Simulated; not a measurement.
# SCd2Tl, PBEsol: a self-consistent calculation at fixed positions

Program: an electronic-structure code (development build), plane waves with its own PAW datasets. The system is an isolated atom, molecule or cluster in a periodic box.

## Input

Lengths are in Å, energies in eV and positions fractional. Keys for the starting density, mixing and convergence are left out.

```yaml
crystal:
  lattice:
    - [11.638211, 0.0, 0.0]
    - [0.0, 9.624668, 0.0]
    - [0.0, 0.0, 9.679357]
  atoms:
    - { symbol: S, position: [0.512189556, 0.441254656, 0.62571102] }
    - { symbol: Cd, position: [0.593716718, 0.376415749, 0.37428898] }
    - { symbol: Cd, position: [0.311291536, 0.409784568, 0.513848731] }
    - { symbol: Tl, position: [0.688708464, 0.623584251, 0.583157908] }
kpoints:
  mp_grid: { grid: [1, 1, 1], shift: [0.0, 0.0, 0.0] }
magnetization:
  spin_polarized: false
scf:
  occupations: { method: fermi_dirac }
  lower_state_search: "off"
hamiltonian:
  pseudopotentials: { kind: paw }
  xc: pbesol
basis:
  ecutwfc: 420
```

## Result

- Free energy: -28545.3406 eV per cell, -7136.3352 eV per atom (its zero depends on the PAW datasets)
- Energy extrapolated to zero smearing: -28545.2352 eV per cell
- Valence electrons: 59
- k-points at the start of the run: 1
- Spin: not polarised

Electrons near each atom are the smooth valence density's integral over a sphere (radii in Å: S 1.32, Cd 1.40, Tl 1.40). The spheres may overlap, only waves up to 11 Å⁻¹ are summed, and the values aren't ionic charges.

| Atom | Electrons |
|---|---|
| S 1 | 5.16 |
| Cd 2 | 18.61 |
| Cd 3 | 18.60 |
| Tl 4 | 11.16 |

Long-wave Fourier components of the smooth valence density, as its integral over the cell times exp(-iG·r), in electrons:

| h k l | d, Å | Re | Im |
|---|---|---|---|
| 1 0 0 | 11.638 | -33.8 | 4.55 |
| 0 0 1 | 9.679 | -46.8 | -1.91 |
| 0 1 0 | 9.625 | -43.6 | -17.4 |
| 1 0 1 | 7.442 | 28.5 | 4.74 |
| 1 0 -1 | 7.442 | 21.9 | -3.85 |
| 1 1 0 | 7.417 | 15.8 | 12.7 |
| 1 -1 0 | 7.417 | 34.2 | -14.3 |
| 0 1 1 | 6.825 | 24.1 | 13.8 |
| 0 1 -1 | 6.825 | 45.6 | 12.8 |
| 1 1 1 | 5.887 | -4.23 | -23.4 |
| 1 1 -1 | 5.887 | -13.5 | -0.95 |
| 1 -1 1 | 5.887 | -38.2 | 13.9 |
| 1 -1 -1 | 5.887 | -19.0 | 0.34 |
| 2 0 0 | 5.819 | -8.60 | -12.3 |

This state isn't known to be the ground state.
